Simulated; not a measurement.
# Ta6C3, r2SCAN: a self-consistent calculation at fixed positions

Program: an electronic-structure code (development build), plane waves with its own PAW datasets. The cell is a slab in vacuum. It was generated, and needn't be a real material.

## Input

Lengths are in Å, energies in eV and positions fractional. Keys for the starting density, mixing and convergence are left out.

```yaml
crystal:
  lattice:
    - [3.051032, 0.0, 0.0]
    - [0.018109, 4.862705, 0.0]
    - [0.0, 0.0, 24.06155875]
  atoms:
    - { symbol: Ta, position: [0.409909, 0.239811, 0.38733214] }
    - { symbol: Ta, position: [0.919667, 0.244657, 0.49712026] }
    - { symbol: Ta, position: [0.406371, 0.22885, 0.6121607] }
    - { symbol: Ta, position: [0.916353, 0.763444, 0.42858178] }
    - { symbol: Ta, position: [0.393313, 0.74712, 0.5417167] }
    - { symbol: Ta, position: [0.877797, 0.718758, 0.64673943] }
    - { symbol: C, position: [0.88922, 0.994742, 0.35326057] }
    - { symbol: C, position: [0.406362, 0.994601, 0.46243135] }
    - { symbol: C, position: [0.90962, 0.977558, 0.57383738] }
kpoints:
  mp_grid: { grid: [6, 4, 1], shift: [0.0, 0.0, 0.0] }
magnetization:
  spin_polarized: false
scf:
  occupations: { method: cold, width: 0.082 }
  lower_state_search: "off"
hamiltonian:
  pseudopotentials: { kind: paw }
  xc: r2scan
efield:
  axis: 3
  dipole_correction: true
basis:
  ecutwfc: 500
```

## Result

- Free energy: -60418.4751 eV per cell, -6713.1639 eV per atom (its zero depends on the PAW datasets)
- Energy extrapolated to zero smearing: -60418.4752 eV per cell
- Valence electrons: 90
- k-points at the start of the run: 14
- Spin: not polarised

Electrons near each atom are the smooth valence density's integral over a sphere (radii in Å: Ta 1.40, C 1.06). The spheres may overlap, only waves up to 11 Å⁻¹ are summed, and the values aren't ionic charges.

| Atom | Electrons |
|---|---|
| Ta 1 | 11.46 |
| Ta 2 | 11.53 |
| Ta 3 | 11.34 |
| Ta 4 | 11.66 |
| Ta 5 | 11.68 |
| Ta 6 | 11.17 |
| C 7 | 3.76 |
| C 8 | 4.37 |
| C 9 | 4.35 |

Long-wave Fourier components of the smooth valence density, as its integral over the cell times exp(-iG·r), in electrons:

| h k l | d, Å | Re | Im |
|---|---|---|---|
| 0 0 1 | 24.062 | -73.9 | 5.40 |
| 0 0 2 | 12.031 | 36.1 | -5.62 |
| 0 0 3 | 8.021 | 0.45 | 0.57 |
| 0 0 4 | 6.015 | -17.8 | 4.99 |
| 0 1 0 | 4.863 | 10.9 | 0.53 |
| 0 0 5 | 4.812 | 14.3 | -6.13 |
| 0 1 1 | 4.766 | -15.2 | -3.57 |
| 0 1 -1 | 4.766 | -3.26 | 3.44 |
| 0 1 2 | 4.508 | 11.9 | 3.55 |
| 0 1 -2 | 4.508 | -1.54 | -4.38 |
| 0 1 3 | 4.158 | -2.79 | -1.69 |
| 0 1 -3 | 4.158 | 0.96 | 0.66 |
| 0 0 6 | 4.010 | -1.14 | 2.01 |
| 0 1 4 | 3.782 | -5.63 | 0.30 |

This state isn't known to be the ground state.
